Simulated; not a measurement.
# Ag2Ge2La, PBE with spin-orbit coupling: a self-consistent calculation at fixed positions

Program: an electronic-structure code (development build), plane waves with its own PAW datasets. The cell is a known structure type with other elements put in, then strained and with its atoms displaced. It was generated, and needn't be a real material.

## Input

Lengths are in Å, energies in eV and positions fractional. Keys for the starting density, mixing and convergence are left out.

```yaml
crystal:
  lattice:
    - [0.000884, 4.397687, 0.00074]
    - [4.402079, 0.000884, 0.002449]
    - [2.198391, 2.198352, -5.547638]
  atoms:
    - { symbol: Ag, position: [0.723009, 0.255909, 0.507461] }
    - { symbol: Ag, position: [0.267839, 0.747033, 0.503915] }
    - { symbol: Ge, position: [0.376745, 0.382003, 0.241287] }
    - { symbol: Ge, position: [0.635141, 0.621763, 0.771023] }
    - { symbol: La, position: [0.993466, 0.988921, 0.026712] }
kpoints:
  mp_grid: { grid: [5, 5, 3], shift: [0.0, 0.5, 0.0] }
magnetization:
  noncollinear: true
  spin_orbit: true
scf:
  occupations: { method: fermi_dirac, width: 0.1381 }
hamiltonian:
  pseudopotentials: { kind: paw_fr }
  xc: pbe
basis:
  ecutwfc: 420
```

## Result

- Free energy: -30033.7300 eV per cell, -6006.7460 eV per atom (its zero depends on the PAW datasets)
- Energy extrapolated to zero smearing: -30033.6813 eV per cell
- Valence electrons: 77
- k-points at the start of the run: 38
- Spin: spinor wavefunctions, with every site's spin moment under 0.01 μB

Electrons near each atom are the smooth valence density's integral over a sphere (radii in Å: Ag 1.40, Ge 1.40, La 1.40). The spheres may overlap, only waves up to 11 Å⁻¹ are summed, and the values aren't ionic charges.

| Atom | Electrons |
|---|---|
| Ag 1 | 18.18 |
| Ag 2 | 18.17 |
| Ge 3 | 13.03 |
| Ge 4 | 12.98 |
| La 5 | 8.12 |

Long-wave Fourier components of the smooth valence density, as its integral over the cell times exp(-iG·r), in electrons:

| h k l | d, Å | Re | Im |
|---|---|---|---|
| 0 0 1 | 5.549 | -23.3 | -0.22 |
| 0 1 0 | 4.093 | -11.2 | 0.63 |
| 0 1 1 | 4.090 | -9.63 | 0.20 |
| 1 0 0 | 4.089 | -13.6 | 0.70 |
| 1 0 1 | 4.088 | -7.73 | 0.55 |
| 1 1 1 | 3.112 | -2.08 | -1.54 |
| 1 -1 0 | 3.111 | -1.71 | -1.59 |
| 0 1 -1 | 2.834 | 15.3 | 1.16 |
| 1 0 -1 | 2.832 | 19.4 | 1.00 |
| 0 1 2 | 2.831 | 13.2 | -1.82 |
| 1 0 2 | 2.830 | 10.6 | -2.07 |
| 0 0 2 | 2.775 | 8.74 | -1.43 |
| 1 1 0 | 2.715 | 26.5 | 0.81 |
| 1 -1 1 | 2.714 | 29.0 | -0.76 |

This state isn't known to be the ground state.
